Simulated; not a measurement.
# O6Cr2, r2SCAN +U with spin-orbit coupling: a self-consistent calculation at fixed positions

Program: an electronic-structure code (development build), plane waves with its own PAW datasets. The cell matches entry 1535017 of the Crystallography Open Database, at 1.000 times its volume per atom.

## Input

Lengths are in Å, energies in eV and positions fractional. Keys for the starting density, mixing and convergence are left out.

```yaml
crystal:
  lattice:
    - [2.3945, 4.2785, 0.0]
    - [2.3945, -4.2785, 0.0]
    - [0.0, 0.0, -5.743]
  atoms:
    - { symbol: O, position: [0.142, 0.458, 0.75] }
    - { symbol: O, position: [0.458, 0.142, 0.25] }
    - { symbol: Cr, position: [0.9, 0.1, 0.75], spin: 3, spin_axis: [-0.68224, 0.73029, 0.03506] }
    - { symbol: Cr, position: [0.1, 0.9, 0.25], spin: 3, spin_axis: [-0.68224, 0.73029, 0.03506] }
    - { symbol: O, position: [0.883, 0.883, 0.0] }
    - { symbol: O, position: [0.883, 0.883, 0.5] }
    - { symbol: O, position: [0.658, 0.208, 0.75] }
    - { symbol: O, position: [0.208, 0.658, 0.25] }
kpoints:
  mp_grid: { grid: [4, 4, 3], shift: [0.0, 0.0, 0.0] }
magnetization:
  noncollinear: true
  spin_orbit: true
scf:
  occupations: { method: fermi_dirac }
hamiltonian:
  pseudopotentials: { kind: paw_fr }
  xc: r2scan
  hubbard:
    projectors: all-electron-ortho-atomic
    sites: [{ species: Cr, l: d, u_eff: 5.37 }]
basis:
  ecutwfc: 500
```

## Result

- Free energy: -10156.0999 eV per cell, -1269.5125 eV per atom (its zero depends on the PAW datasets)
- Energy extrapolated to zero smearing: -10156.0996 eV per cell
- Valence electrons: 64
- k-points at the start of the run: 48
- Spin: spinor wavefunctions
- Total spin moment of the cell: about (0.0, 0.0, 0.0) μB

Electrons near each atom are the smooth valence density's integral over a sphere (radii in Å: O 0.95, Cr 1.40). The spheres may overlap, only waves up to 11 Å⁻¹ are summed, and the values aren't ionic charges. The spin moments are the program's own, under a smooth weight round each atom that overlaps its neighbours', so an atom can show some of a neighbour's spin and they needn't add up to the total.

| Atom | Electrons | Spin moment (x, y, z), μB |
|---|---|---|
| O 1 | 5.79 | 0.05, -0.06, 0.00 |
| O 2 | 5.79 | 0.05, -0.06, 0.00 |
| Cr 3 | 16.99 | -0.17, 0.18, 0.01 |
| Cr 4 | 16.99 | -0.17, 0.18, 0.01 |
| O 5 | 5.77 | -0.02, 0.02, 0.00 |
| O 6 | 5.77 | -0.02, 0.02, 0.00 |
| O 7 | 5.77 | 0.06, -0.06, 0.00 |
| O 8 | 5.77 | 0.06, -0.06, 0.00 |

Eigenvalues of the Hubbard occupation matrices (spin and orbital together):

- Cr 3 3d: 0.35 0.35 0.39 0.39 0.40 0.43 0.43 0.47 0.50 0.53
- Cr 4 3d: 0.35 0.36 0.39 0.40 0.40 0.43 0.44 0.47 0.50 0.53

Long-wave Fourier components of the smooth valence density, as its integral over the cell times exp(-iG·r), in electrons:

| h k l | d, Å | Re | Im |
|---|---|---|---|
| 1 -1 0 | 4.279 | 3.11 | 0.00 |
| 0 1 0 | 4.179 | 21.9 | 0.96 |
| 1 0 0 | 4.179 | 21.9 | 0.96 |
| 1 -1 1 | 3.431 | -24.5 | 0.00 |
| 1 -1 -1 | 3.431 | 24.5 | 0.00 |
| 0 1 1 | 3.379 | 17.6 | -3.74 |
| 0 1 -1 | 3.379 | -17.6 | 3.74 |
| 1 0 1 | 3.379 | -17.6 | 3.74 |
| 1 0 -1 | 3.379 | 17.6 | -3.74 |
| 0 0 2 | 2.872 | -26.2 | 0.00 |
| 1 -2 0 | 2.451 | 5.99 | -13.5 |
| 2 -1 0 | 2.451 | 5.99 | 13.5 |
| 1 1 0 | 2.394 | 15.2 | 17.2 |
| 1 -1 2 | 2.384 | 12.8 | 0.00 |

This state isn't known to be the ground state.
